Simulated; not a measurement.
# Mo4S8Al, PBE: a self-consistent calculation at fixed positions

Program: an electronic-structure code (development build), plane waves with its own PAW datasets. The cell is a slab in vacuum. It was generated, and needn't be a real material.

## Input

Lengths are in Å, energies in eV and positions fractional. Keys for the starting density, mixing and convergence are left out.

```yaml
crystal:
  lattice:
    - [6.788414, 0.0, 0.0]
    - [3.303234, 5.900451, 0.0]
    - [0.0, 0.0, 17.624345]
  atoms:
    - { symbol: Mo, position: [0.418543, 0.471567, 0.042498] }
    - { symbol: S, position: [0.773618, 0.768516, 0.106057] }
    - { symbol: S, position: [0.21441, 0.792995, 0.124109] }
    - { symbol: S, position: [0.736839, 0.25905, 0.104159] }
    - { symbol: S, position: [0.88623, 0.914651, 0.267514] }
    - { symbol: Al, position: [0.24653, 0.214856, 0.244416] }
    - { symbol: S, position: [0.904686, 0.383476, 0.281606] }
    - { symbol: S, position: [0.409617, 0.907433, 0.290311] }
    - { symbol: S, position: [0.269037, 0.256585, 0.107623] }
    - { symbol: S, position: [0.390727, 0.437101, 0.292941] }
    - { symbol: Mo, position: [0.838891, 0.463889, 0.031187] }
    - { symbol: Mo, position: [0.448811, 0.840191, 0.039994] }
    - { symbol: Mo, position: [0.586133, 0.559689, 0.172539] }
kpoints:
  mp_grid: { grid: [3, 3, 1], shift: [0.5, 0.0, 0.0] }
magnetization:
  spin_polarized: false
scf:
  occupations: { method: fermi_dirac }
  lower_state_search: "off"
hamiltonian:
  pseudopotentials: { kind: paw }
  xc: pbe
basis:
  ecutwfc: 420
```

## Result

- Free energy: -27573.1707 eV per cell, -2121.0131 eV per atom (its zero depends on the PAW datasets)
- Energy extrapolated to zero smearing: -27572.9453 eV per cell
- Valence electrons: 107
- k-points at the start of the run: 5
- Spin: not polarised

Electrons near each atom are the smooth valence density's integral over a sphere (radii in Å: Mo 1.40, S 1.32, Al 1.40). The spheres may overlap, only waves up to 11 Å⁻¹ are summed, and the values aren't ionic charges.

| Atom | Electrons |
|---|---|
| Mo 1 | 12.89 |
| S 2 | 5.46 |
| S 3 | 5.49 |
| S 4 | 5.94 |
| S 5 | 4.75 |
| Al 6 | 2.86 |
| S 7 | 5.21 |
| S 8 | 5.27 |
| S 9 | 5.35 |
| S 10 | 5.06 |
| Mo 11 | 12.79 |
| Mo 12 | 12.80 |
| Mo 13 | 12.75 |

Long-wave Fourier components of the smooth valence density, as its integral over the cell times exp(-iG·r), in electrons:

| h k l | d, Å | Re | Im |
|---|---|---|---|
| 0 0 1 | 17.624 | 59.4 | -62.7 |
| 0 0 2 | 8.812 | 8.67 | -41.1 |
| 1 0 0 | 5.923 | -24.7 | 5.09 |
| 0 1 0 | 5.901 | -25.8 | 7.63 |
| 0 0 3 | 5.875 | 16.3 | -21.4 |
| 1 1 0 | 5.845 | 8.70 | -23.1 |
| 1 0 1 | 5.615 | -14.9 | 16.8 |
| 1 0 -1 | 5.615 | -20.6 | -7.78 |
| 0 1 1 | 5.595 | -16.1 | 18.2 |
| 0 1 -1 | 5.595 | -23.4 | -4.91 |
| 1 1 1 | 5.548 | -5.12 | -23.3 |
| 1 1 -1 | 5.548 | 15.8 | -10.5 |
| 1 0 2 | 4.916 | -2.81 | 13.3 |
| 1 0 -2 | 4.916 | -11.9 | -13.2 |

This state isn't known to be the ground state.
